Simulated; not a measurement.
# Au3Y3Sn3, r2SCAN: a self-consistent calculation at fixed positions

Program: an electronic-structure code (development build), plane waves with its own PAW datasets. The cell is a known structure type with other elements put in, then strained and with its atoms displaced. It was generated, and needn't be a real material.

## Input

Lengths are in Å, energies in eV and positions fractional. Keys for the starting density, mixing and convergence are left out.

```yaml
crystal:
  lattice:
    - [3.742428, 6.782109, -0.122418]
    - [-4.072814, 6.972857, -0.069066]
    - [-0.027102, -0.056161, 4.024025]
  atoms:
    - { symbol: Au, position: [0.316075, 0.379979, 0.922223] }
    - { symbol: Au, position: [0.62511, 0.676273, 0.034971] }
    - { symbol: "Y", position: [0.577376, 0.377552, 0.493987] }
    - { symbol: "Y", position: [0.436555, 0.969534, 0.487363] }
    - { symbol: "Y", position: [0.013575, 0.570562, 0.559415] }
    - { symbol: Au, position: [0.008334, 0.012123, 0.63108] }
    - { symbol: Sn, position: [0.209406, 0.790679, 0.026089] }
    - { symbol: Sn, position: [0.785104, 0.976746, 0.928393] }
    - { symbol: Sn, position: [0.009691, 0.30474, 0.984773] }
kpoints:
  mp_grid: { grid: [3, 3, 5], shift: [0.5, 0.0, 0.5] }
magnetization:
  spin_polarized: false
scf:
  occupations: { method: fermi_dirac, width: 0.1368 }
  lower_state_search: "off"
hamiltonian:
  pseudopotentials: { kind: paw }
  xc: r2scan
basis:
  ecutwfc: 500
```

## Result

- Free energy: -69187.5754 eV per cell, -7687.5084 eV per atom (its zero depends on the PAW datasets)
- Energy extrapolated to zero smearing: -69187.4365 eV per cell
- Valence electrons: 132
- k-points at the start of the run: 23
- Spin: not polarised

Electrons near each atom are the smooth valence density's integral over a sphere (radii in Å: Au 1.40, Y 1.40, Sn 1.40). The spheres may overlap, only waves up to 11 Å⁻¹ are summed, and the values aren't ionic charges.

| Atom | Electrons |
|---|---|
| Au 1 | 18.13 |
| Au 2 | 17.94 |
| Y 3 | 8.81 |
| Y 4 | 8.79 |
| Y 5 | 9.04 |
| Au 6 | 18.41 |
| Sn 7 | 12.56 |
| Sn 8 | 12.59 |
| Sn 9 | 12.39 |

Long-wave Fourier components of the smooth valence density, as the integral over the cell of the density times exp(-iG·r), in electrons:

| h k l | d, Å | Re | Im |
|---|---|---|---|
| 0 1 0 | 6.935 | 2.16 | 3.72 |
| 1 1 0 | 6.869 | 7.46 | 0.75 |
| 1 0 0 | 6.651 | 8.78 | -5.12 |
| 1 2 0 | 4.037 | 31.4 | 2.59 |
| 0 0 1 | 4.022 | 25.8 | 19.7 |
| 1 -1 0 | 3.904 | 22.0 | 14.3 |
| 2 1 0 | 3.869 | 20.8 | -2.10 |
| 1 1 -1 | 3.515 | 5.37 | -6.54 |
| 1 0 -1 | 3.482 | -7.28 | -15.7 |
| 0 1 -1 | 3.482 | -20.5 | -1.06 |
| 0 1 1 | 3.478 | -3.90 | 13.6 |
| 0 2 0 | 3.467 | 9.18 | 17.3 |
| 2 2 0 | 3.435 | -4.05 | 7.83 |
| 1 1 1 | 3.429 | -18.4 | 3.66 |

This state isn't known to be the ground state.
